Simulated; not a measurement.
# La2S2O2Pt2, HSE06: a self-consistent calculation at fixed positions

Program: an electronic-structure code (development build), plane waves with its own PAW datasets. The cell is a known structure type with other elements put in, then strained and with its atoms displaced. It was generated, and needn't be a real material.

## Input

Lengths are in Å, energies in eV and positions fractional. Keys for the starting density, mixing and convergence are left out.

```yaml
crystal:
  lattice:
    - [3.900688, -0.042038, 0.036486]
    - [-0.042038, 3.911499, 0.011026]
    - [0.081306, 0.02457, 8.87239]
  atoms:
    - { symbol: La, position: [0.234612, 0.261955, 0.129984] }
    - { symbol: La, position: [0.77373, 0.743456, 0.870895] }
    - { symbol: S, position: [0.275456, 0.272858, 0.694874] }
    - { symbol: S, position: [0.735218, 0.745496, 0.306796] }
    - { symbol: O, position: [0.749315, 0.218471, 0.006643] }
    - { symbol: O, position: [0.259912, 0.747267, 0.008128] }
    - { symbol: Pt, position: [0.742336, 0.246184, 0.499971] }
    - { symbol: Pt, position: [0.264818, 0.758525, 0.511231] }
kpoints:
  mp_grid: { grid: [3, 3, 1], shift: [0, 0, 0] }
magnetization:
  spin_polarized: false
scf:
  occupations: { method: fermi_dirac }
hamiltonian:
  pseudopotentials: { kind: paw }
  xc: hse06
basis:
  ecutwfc: 420
```

## Result

The hybrid ran on the mesh above. Its free energy and density were then corrected to a 5×5×2 mesh, by adding the change that a PBE run showed between the two meshes.

- Free energy: -40507.7952 eV per cell, -5063.4744 eV per atom (its zero depends on the PAW datasets)
- Valence electrons: 82
- k-points at the start of the run: 5
- Spin: not polarised

Electrons near each atom are the smooth valence density's integral over a sphere (radii in Å: La 1.40, S 1.32, O 0.95, Pt 1.40). The spheres may overlap, only waves up to 11 Å⁻¹ are summed, and the values aren't ionic charges.

| Atom | Electrons |
|---|---|
| La 1 | 8.47 |
| La 2 | 8.37 |
| S 3 | 5.42 |
| S 4 | 5.36 |
| O 5 | 5.86 |
| O 6 | 5.86 |
| Pt 7 | 16.99 |
| Pt 8 | 16.99 |

Long-wave Fourier components of the smooth valence density, as its integral over the cell times exp(-iG·r), in electrons:

| h k l | d, Å | Re | Im |
|---|---|---|---|
| 0 0 1 | 8.871 | -12.7 | 0.60 |
| 0 0 2 | 4.436 | 31.7 | -2.94 |
| 0 1 0 | 3.911 | 0.65 | 0.13 |
| 1 0 0 | 3.900 | -1.71 | 0.04 |
| 1 0 1 | 3.595 | 2.12 | -0.21 |
| 0 1 1 | 3.586 | -2.45 | -0.14 |
| 0 1 -1 | 3.571 | 1.84 | 0.33 |
| 1 0 -1 | 3.546 | 3.04 | -0.05 |
| 0 0 3 | 2.957 | -13.9 | 0.98 |
| 1 0 2 | 2.956 | -13.9 | 0.69 |
| 0 1 2 | 2.942 | -7.30 | 0.16 |
| 0 1 -2 | 2.925 | 11.2 | -0.12 |
| 1 0 -2 | 2.902 | 10.8 | -0.23 |
| 1 -1 0 | 2.792 | -17.4 | 1.39 |

This state isn't known to be the ground state.
